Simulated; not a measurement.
# MoCsRb2F6, a composed functional: a self-consistent calculation at fixed positions

Program: an electronic-structure code (development build), plane waves with its own PAW datasets. The cell is a known structure type with other elements put in, at an estimated volume. It was generated, and needn't be a real material.

## Input

Lengths are in Å, energies in eV and positions fractional. Keys for the starting density, mixing and convergence are left out.

```yaml
crystal:
  lattice:
    - [0.0, 4.571555, 4.571555]
    - [4.571555, 0.0, 4.571555]
    - [4.571555, 4.571555, 0.0]
  atoms:
    - { symbol: Mo, position: [0.0, 0.0, 0.0] }
    - { symbol: Cs, position: [0.5, 0.5, 0.5] }
    - { symbol: Rb, position: [0.25, 0.25, 0.25] }
    - { symbol: Rb, position: [0.75, 0.75, 0.75] }
    - { symbol: F, position: [0.773, 0.227, 0.227] }
    - { symbol: F, position: [0.227, 0.773, 0.227] }
    - { symbol: F, position: [0.227, 0.773, 0.773] }
    - { symbol: F, position: [0.773, 0.227, 0.773] }
    - { symbol: F, position: [0.227, 0.227, 0.773] }
    - { symbol: F, position: [0.773, 0.773, 0.227] }
kpoints:
  mp_grid: { grid: [4, 4, 4], shift: [0.0, 0.0, 0.0] }
magnetization:
  spin_polarized: false
scf:
  occupations: { method: cold, width: 0.0285 }
  lower_state_search: "off"
hamiltonian:
  pseudopotentials: { kind: paw }
  xc: { exchange: slater, correlation: pbe }
basis:
  ecutwfc: 420
```

## Result

- Free energy: -21207.6211 eV per cell, -2120.7621 eV per atom (its zero depends on the PAW datasets)
- Energy extrapolated to zero smearing: -21207.6201 eV per cell
- Valence electrons: 83
- k-points at the start of the run: 8
- Spin: not polarised

Electrons near each atom are the smooth valence density's integral over a sphere (radii in Å: Mo 1.40, Cs 1.40, Rb 1.40, F 0.96). The spheres may overlap, only waves up to 11 Å⁻¹ are summed, and the values aren't ionic charges.

| Atom | Electrons |
|---|---|
| Mo 1 | 12.75 |
| Cs 2 | 6.85 |
| Rb 3 | 7.41 |
| Rb 4 | 7.41 |
| F 5 | 6.66 |
| F 6 | 6.66 |
| F 7 | 6.66 |
| F 8 | 6.66 |
| F 9 | 6.66 |
| F 10 | 6.66 |

Long-wave Fourier components of the smooth valence density, as its integral over the cell times exp(-iG·r), in electrons:

| h k l | d, Å | Re | Im |
|---|---|---|---|
| 0 0 1 | 5.279 | 10.6 | 0.00 |
| 0 1 0 | 5.279 | 10.6 | 0.00 |
| 1 0 0 | 5.279 | 10.6 | 0.00 |
| 1 1 1 | 5.279 | 10.6 | 0.00 |
| 0 1 1 | 4.572 | 16.9 | 0.00 |
| 1 0 1 | 4.572 | 16.9 | 0.00 |
| 1 1 0 | 4.572 | 16.9 | 0.00 |
| 0 1 -1 | 3.233 | 10.3 | 0.00 |
| 1 0 -1 | 3.233 | 10.3 | 0.00 |
| 1 1 2 | 3.233 | 10.3 | 0.00 |
| 1 2 1 | 3.233 | 10.3 | 0.00 |
| 1 -1 0 | 3.233 | 10.3 | 0.00 |
| 2 1 1 | 3.233 | 10.3 | 0.00 |
| 1 1 -1 | 2.757 | 3.12 | 0.00 |

This state isn't known to be the ground state.
